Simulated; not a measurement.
# Se6In6, PBE: a self-consistent calculation at fixed positions

Program: an electronic-structure code (development build), plane waves with its own PAW datasets. The cell is a slab in vacuum. It was generated, and needn't be a real material.

## Input

Lengths are in Å, energies in eV and positions fractional. Keys for the starting density, mixing and convergence are left out.

```yaml
crystal:
  lattice:
    - [8.517896, 0.0, 0.0]
    - [0.072046, -4.039214, 0.0]
    - [0.0, 0.0, 23.58311759]
  atoms:
    - { symbol: Se, position: [0.79904, 0.208792, 0.39849475] }
    - { symbol: Se, position: [0.715501, 0.609848, 0.54263631] }
    - { symbol: Se, position: [0.65263, 0.133128, 0.68188622] }
    - { symbol: Se, position: [0.472163, 0.771589, 0.31811378] }
    - { symbol: Se, position: [0.385155, 0.133965, 0.45186192] }
    - { symbol: Se, position: [0.32283, 0.69915, 0.60489527] }
    - { symbol: In, position: [0.953099, 0.739231, 0.36241899] }
    - { symbol: In, position: [0.92069, 0.16722, 0.50477852] }
    - { symbol: In, position: [0.791865, 0.742607, 0.64038411] }
    - { symbol: In, position: [0.287845, 0.694157, 0.39359344] }
    - { symbol: In, position: [0.21324, 0.265531, 0.5446591] }
    - { symbol: In, position: [0.14835, 0.653502, 0.67634867] }
kpoints:
  mp_grid: { grid: [2, 5, 1], shift: [0.0, 0.5, 0.0] }
magnetization:
  spin_polarized: false
scf:
  occupations: { method: fermi_dirac }
hamiltonian:
  pseudopotentials: { kind: paw }
  xc: pbe
basis:
  ecutwfc: 420
efield:
  axis: 3
  dipole_correction: true
```

## Result

- Free energy: -66400.3196 eV per cell, -5533.3600 eV per atom (its zero depends on the PAW datasets)
- Energy extrapolated to zero smearing: -66400.2215 eV per cell
- Valence electrons: 174
- k-points at the start of the run: 6
- Spin: not polarised

Electrons near each atom are the smooth valence density's integral over a sphere (radii in Å: Se 1.40, In 1.40). The spheres may overlap, only waves up to 11 Å⁻¹ are summed, and the values aren't ionic charges.

| Atom | Electrons |
|---|---|
| Se 1 | 15.04 |
| Se 2 | 15.00 |
| Se 3 | 15.16 |
| Se 4 | 14.86 |
| Se 5 | 15.05 |
| Se 6 | 15.26 |
| In 7 | 11.47 |
| In 8 | 11.44 |
| In 9 | 11.72 |
| In 10 | 11.62 |
| In 11 | 11.53 |
| In 12 | 11.55 |

Long-wave Fourier components of the smooth valence density, as its integral over the cell times exp(-iG·r), in electrons:

| h k l | d, Å | Re | Im |
|---|---|---|---|
| 0 0 1 | 23.583 | -126 | 7.35 |
| 0 0 2 | 11.792 | 28.1 | -4.36 |
| 1 0 0 | 8.517 | -8.64 | 3.42 |
| 1 0 1 | 8.010 | -3.56 | 3.91 |
| 1 0 -1 | 8.010 | 7.86 | -4.81 |
| 0 0 3 | 7.861 | 37.4 | -4.92 |
| 1 0 2 | 6.904 | 11.5 | -5.67 |
| 1 0 -2 | 6.904 | 5.01 | -3.84 |
| 0 0 4 | 5.896 | -34.2 | 6.85 |
| 1 0 3 | 5.776 | -4.12 | -0.39 |
| 1 0 -3 | 5.776 | -12.4 | 10.8 |
| 1 0 4 | 4.848 | -6.91 | 4.97 |
| 1 0 -4 | 4.848 | 3.81 | -1.82 |
| 0 0 5 | 4.717 | -2.09 | 4.69 |

This state isn't known to be the ground state.
